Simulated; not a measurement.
# O3TiLa, r2SCAN: a self-consistent calculation at fixed positions

Program: an electronic-structure code (development build), plane waves with its own PAW datasets. The cell is strained, with displaced atoms. It was generated, and needn't be a real material.

## Input

Lengths are in Å, energies in eV and positions fractional. Keys for the starting density, mixing and convergence are left out.

```yaml
crystal:
  lattice:
    - [3.996978, 0.010335, -0.048457]
    - [0.010335, 3.832741, 0.050325]
    - [-0.048457, 0.050325, 3.944564]
  atoms:
    - { symbol: O, position: [0.525657, 0.508257, 0.976184], spin: 0.0 }
    - { symbol: O, position: [0.991164, 0.49317, 0.514226], spin: 0.0 }
    - { symbol: O, position: [0.488006, 0.000264, 0.495079], spin: 0.0 }
    - { symbol: Ti, position: [0.501119, 0.521143, 0.496381], spin: 1.0 }
    - { symbol: La, position: [0.0142, 0.011922, 0.001564], spin: 0.0 }
kpoints:
  mp_grid: { grid: [5, 5, 5], shift: [0.0, 0.0, 0.0] }
magnetization:
  spin_polarized: true
scf:
  occupations: { method: fermi_dirac }
hamiltonian:
  pseudopotentials: { kind: paw }
  xc: r2scan
basis:
  ecutwfc: 500
```

## Result

- Free energy: -10484.1522 eV per cell, -2096.8304 eV per atom (its zero depends on the PAW datasets)
- Energy extrapolated to zero smearing: -10484.1146 eV per cell
- Valence electrons: 41
- k-points at the start of the run: 63
- Spin: collinear
- Total spin moment of the cell: about 0.4 μB

Electrons near each atom are the smooth valence density's integral over a sphere (radii in Å: O 0.95, Ti 1.40, La 1.40). The spheres may overlap, only waves up to 11 Å⁻¹ are summed, and the values aren't ionic charges. The spin moments are the program's own, from other spheres that don't overlap.

| Atom | Electrons | Spin moment, μB |
|---|---|---|
| O 1 | 5.78 | 0.00 |
| O 2 | 5.77 | 0.00 |
| O 3 | 5.82 | -0.01 |
| Ti 4 | 12.24 | 0.21 |
| La 5 | 8.13 | 0.04 |

Long-wave Fourier components of the smooth valence density, as its integral over the cell times exp(-iG·r), in electrons:

| h k l | d, Å | Re | Im |
|---|---|---|---|
| 1 0 0 | 3.996 | -7.98 | 0.26 |
| 0 0 1 | 3.943 | -8.06 | 0.82 |
| 0 1 0 | 3.832 | -7.98 | 0.75 |
| 1 0 -1 | 2.842 | 6.45 | 0.41 |
| 0 1 1 | 2.784 | 5.97 | -1.81 |
| 1 1 0 | 2.774 | 5.79 | -3.19 |
| 1 0 1 | 2.773 | 5.93 | 0.41 |
| 1 -1 0 | 2.758 | 5.85 | -0.05 |
| 0 1 -1 | 2.713 | 5.72 | 0.30 |
| 1 -1 -1 | 2.299 | 7.38 | -1.00 |
| 1 1 1 | 2.271 | 7.34 | 0.47 |
| 1 1 -1 | 2.267 | 7.08 | 0.13 |
| 1 -1 1 | 2.223 | 7.13 | -0.61 |
| 2 0 0 | 1.998 | 15.1 | -0.48 |

This state isn't known to be the ground state.
